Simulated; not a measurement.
# MgZnAg2, PBEsol: a self-consistent calculation at fixed positions

Program: an electronic-structure code (development build), plane waves with its own PAW datasets. The cell is strained, with displaced atoms. It was generated, and needn't be a real material.

## Input

Lengths are in Å, energies in eV and positions fractional. Keys for the starting density, mixing and convergence are left out.

```yaml
crystal:
  lattice:
    - [-0.011755, 3.341208, 3.138337]
    - [3.231787, -0.051134, 3.177716]
    - [3.209141, 3.357941, -0.028488]
  atoms:
    - { symbol: Mg, position: [0.020993, 0.958654, 0.990863] }
    - { symbol: Zn, position: [0.4843, 0.526518, 0.538727] }
    - { symbol: Ag, position: [0.215726, 0.275729, 0.257337] }
    - { symbol: Ag, position: [0.819363, 0.741118, 0.68768] }
kpoints:
  mp_grid: { grid: [5, 5, 5], shift: [0.5, 0.5, 0.0] }
magnetization:
  spin_polarized: false
scf:
  occupations: { method: cold, width: 0.0303 }
  lower_state_search: "off"
hamiltonian:
  pseudopotentials: { kind: paw }
  xc: pbesol
basis:
  ecutwfc: 420
```

## Result

- Free energy: -20237.7356 eV per cell, -5059.4339 eV per atom (its zero depends on the PAW datasets)
- Energy extrapolated to zero smearing: -20237.7355 eV per cell
- Valence electrons: 60
- k-points at the start of the run: 63
- Spin: not polarised

Electrons near each atom are the smooth valence density's integral over a sphere (radii in Å: Mg 1.40, Zn 1.40, Ag 1.40). The spheres may overlap, only waves up to 11 Å⁻¹ are summed, and the values aren't ionic charges.

| Atom | Electrons |
|---|---|
| Mg 1 | 9.06 |
| Zn 2 | 11.26 |
| Ag 3 | 18.13 |
| Ag 4 | 18.18 |

Long-wave Fourier components of the smooth valence density, as its integral over the cell times exp(-iG·r), in electrons:

| h k l | d, Å | Re | Im |
|---|---|---|---|
| 0 1 0 | 3.801 | -4.95 | 3.76 |
| 0 0 1 | 3.766 | -7.58 | 1.63 |
| 1 0 0 | 3.740 | 7.56 | -2.98 |
| 1 1 1 | 3.724 | -1.25 | 4.32 |
| 1 0 1 | 3.374 | -10.8 | -3.57 |
| 0 1 1 | 3.226 | -9.96 | -4.23 |
| 1 1 0 | 3.172 | -9.40 | 4.53 |
| 1 -1 0 | 2.344 | 30.9 | -1.56 |
| 0 1 -1 | 2.335 | 32.7 | -2.66 |
| 1 1 2 | 2.320 | 31.2 | 1.26 |
| 2 1 1 | 2.288 | 31.6 | -3.02 |
| 1 2 1 | 2.265 | 31.0 | -1.41 |
| 1 0 -1 | 2.258 | 28.5 | -3.43 |
| 1 -1 1 | 2.033 | 2.65 | -1.63 |

This state isn't known to be the ground state.
